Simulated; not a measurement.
# Si4O7, PBE: a self-consistent calculation at fixed positions

Program: an electronic-structure code (development build), plane waves with its own PAW datasets. The cell is a known structure type with other elements put in, then strained and with its atoms displaced. It was generated, and needn't be a real material.

## Input

Lengths are in Å, energies in eV and positions fractional. Keys for the starting density, mixing and convergence are left out.

```yaml
crystal:
  lattice:
    - [3.169641, 4.113473, 0.013758]
    - [3.18112, -4.122313, -0.007809]
    - [1.006138, -0.012905, -4.411216]
  atoms:
    - { symbol: Si, position: [0.29919, 0.6797, 0.997308] }
    - { symbol: Si, position: [0.693207, 0.316942, 0.993086] }
    - { symbol: Si, position: [0.210775, 0.230267, 0.585306] }
    - { symbol: Si, position: [0.783952, 0.771547, 0.402875] }
    - { symbol: O, position: [0.998803, 0.996602, 0.495772] }
    - { symbol: O, position: [0.39368, 0.398032, 0.29403] }
    - { symbol: O, position: [0.617362, 0.612792, 0.710967] }
    - { symbol: O, position: [0.400653, 0.08121, 0.772535] }
    - { symbol: O, position: [0.917685, 0.619043, 0.228407] }
    - { symbol: O, position: [0.598969, 0.923461, 0.220356] }
    - { symbol: O, position: [0.067431, 0.390444, 0.77642] }
kpoints:
  mp_grid: { grid: [4, 4, 4], shift: [0.5, 0.5, 0.5] }
magnetization:
  spin_polarized: false
scf:
  occupations: { method: gaussian, width: 0.1505 }
  lower_state_search: "off"
hamiltonian:
  pseudopotentials: { kind: paw }
  xc: pbe
basis:
  ecutwfc: 420
```

## Result

- Free energy: -6516.9779 eV per cell, -592.4525 eV per atom (its zero depends on the PAW datasets)
- Energy extrapolated to zero smearing: -6516.9626 eV per cell
- Valence electrons: 58
- k-points at the start of the run: 32
- Spin: not polarised

Electrons near each atom are the smooth valence density's integral over a sphere (radii in Å: Si 1.40, O 0.95). The spheres may overlap, only waves up to 11 Å⁻¹ are summed, and the values aren't ionic charges.

| Atom | Electrons |
|---|---|
| Si 1 | 3.34 |
| Si 2 | 3.42 |
| Si 3 | 8.47 |
| Si 4 | 9.16 |
| O 5 | 6.11 |
| O 6 | 5.94 |
| O 7 | 5.93 |
| O 8 | 5.79 |
| O 9 | 6.00 |
| O 10 | 5.80 |
| O 11 | 5.92 |

Long-wave Fourier components of the smooth valence density, as its integral over the cell times exp(-iG·r), in electrons:

| h k l | d, Å | Re | Im |
|---|---|---|---|
| 0 1 0 | 4.953 | -2.84 | 0.55 |
| 1 0 0 | 4.946 | -2.45 | 0.76 |
| 0 0 1 | 4.412 | -4.21 | -0.12 |
| 1 -1 0 | 4.118 | 8.24 | -0.43 |
| 0 1 1 | 3.636 | 2.53 | -0.21 |
| 1 0 1 | 3.620 | 0.96 | 0.26 |
| 1 1 0 | 3.096 | -11.7 | 0.06 |
| 1 0 -1 | 3.041 | -8.40 | -0.07 |
| 0 1 -1 | 3.034 | -9.17 | 0.19 |
| 1 -1 -1 | 3.018 | -10.8 | 0.99 |
| 1 -1 1 | 3.003 | -11.1 | -0.40 |
| 1 1 1 | 2.849 | 7.04 | -0.70 |
| 1 -2 0 | 2.511 | -3.70 | -0.57 |
| 2 -1 0 | 2.508 | -1.29 | 0.29 |

This state isn't known to be the ground state.
